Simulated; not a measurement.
# CuMn3NSr2F2Cl2, r2SCAN: a self-consistent calculation at fixed positions

Program: an electronic-structure code (development build), plane waves with its own PAW datasets. The cell is a stack of two films. It was generated, and needn't be a real material.

## Input

Lengths are in Å, energies in eV and positions fractional. Keys for the starting density, mixing and convergence are left out.

```yaml
crystal:
  lattice:
    - [4.021498, 0.033839, -0.059575]
    - [-0.033839, -4.201022, -0.027536]
    - [-0.172038, 0.079518, 11.848498]
  atoms:
    - { symbol: Cu, position: [0.255431, 0.51501, 0.089588] }
    - { symbol: Mn, position: [0.245058, 0.012507, 0.247446] }
    - { symbol: Mn, position: [0.771724, 0.976798, 0.093787] }
    - { symbol: Mn, position: [0.794009, 0.461891, 0.247725] }
    - { symbol: "N", position: [0.741453, 0.995593, 0.246598] }
    - { symbol: Sr, position: [0.646394, 0.179092, 0.779541] }
    - { symbol: Sr, position: [0.239634, 0.674695, 0.532285] }
    - { symbol: F, position: [0.739382, 0.723731, 0.673195] }
    - { symbol: F, position: [0.170575, 0.209593, 0.67245] }
    - { symbol: Cl, position: [0.704256, 0.244179, 0.453303] }
    - { symbol: Cl, position: [0.262113, 0.732564, 0.906122] }
kpoints:
  mp_grid: { grid: [5, 4, 2], shift: [0.5, 0.5, 0.0] }
magnetization:
  spin_polarized: false
scf:
  occupations: { method: gaussian, width: 0.0126 }
  lower_state_search: "off"
hamiltonian:
  pseudopotentials: { kind: paw }
  xc: r2scan
basis:
  ecutwfc: 500
```

## Result

- Free energy: -29631.1800 eV per cell, -2693.7436 eV per atom (its zero depends on the PAW datasets)
- Energy extrapolated to zero smearing: -29631.1800 eV per cell
- Valence electrons: 117
- k-points at the start of the run: 20
- Spin: not polarised

Electrons near each atom are the smooth valence density's integral over a sphere (radii in Å: Cu 1.40, Mn 1.40, N 1.02, Sr 1.40, F 0.96, Cl 1.28). The spheres may overlap, only waves up to 11 Å⁻¹ are summed, and the values aren't ionic charges.

| Atom | Electrons |
|---|---|
| Cu 1 | 18.37 |
| Mn 2 | 14.55 |
| Mn 3 | 14.55 |
| Mn 4 | 14.42 |
| N 5 | 4.99 |
| Sr 6 | 8.06 |
| Sr 7 | 7.98 |
| F 8 | 6.75 |
| F 9 | 6.76 |
| Cl 10 | 6.29 |
| Cl 11 | 6.26 |

Long-wave Fourier components of the smooth valence density, as its integral over the cell times exp(-iG·r), in electrons:

| h k l | d, Å | Re | Im |
|---|---|---|---|
| 0 0 1 | 11.844 | 13.8 | -27.1 |
| 0 0 2 | 5.922 | -19.4 | -32.0 |
| 0 1 0 | 4.200 | 0.01 | -0.49 |
| 1 0 0 | 4.020 | 2.08 | -1.53 |
| 0 1 -1 | 3.976 | 0.34 | 4.85 |
| 0 0 3 | 3.948 | -5.61 | -2.11 |
| 0 1 1 | 3.942 | -3.11 | 4.69 |
| 1 0 -1 | 3.841 | -1.46 | -0.51 |
| 1 0 1 | 3.773 | 0.72 | -10.6 |
| 0 1 -2 | 3.448 | -15.9 | 6.96 |
| 0 1 2 | 3.404 | -6.38 | 15.8 |
| 1 0 -2 | 3.373 | 2.83 | -7.66 |
| 1 0 2 | 3.281 | -6.85 | -17.9 |
| 0 0 4 | 2.961 | 8.65 | -7.50 |

This state isn't known to be the ground state.
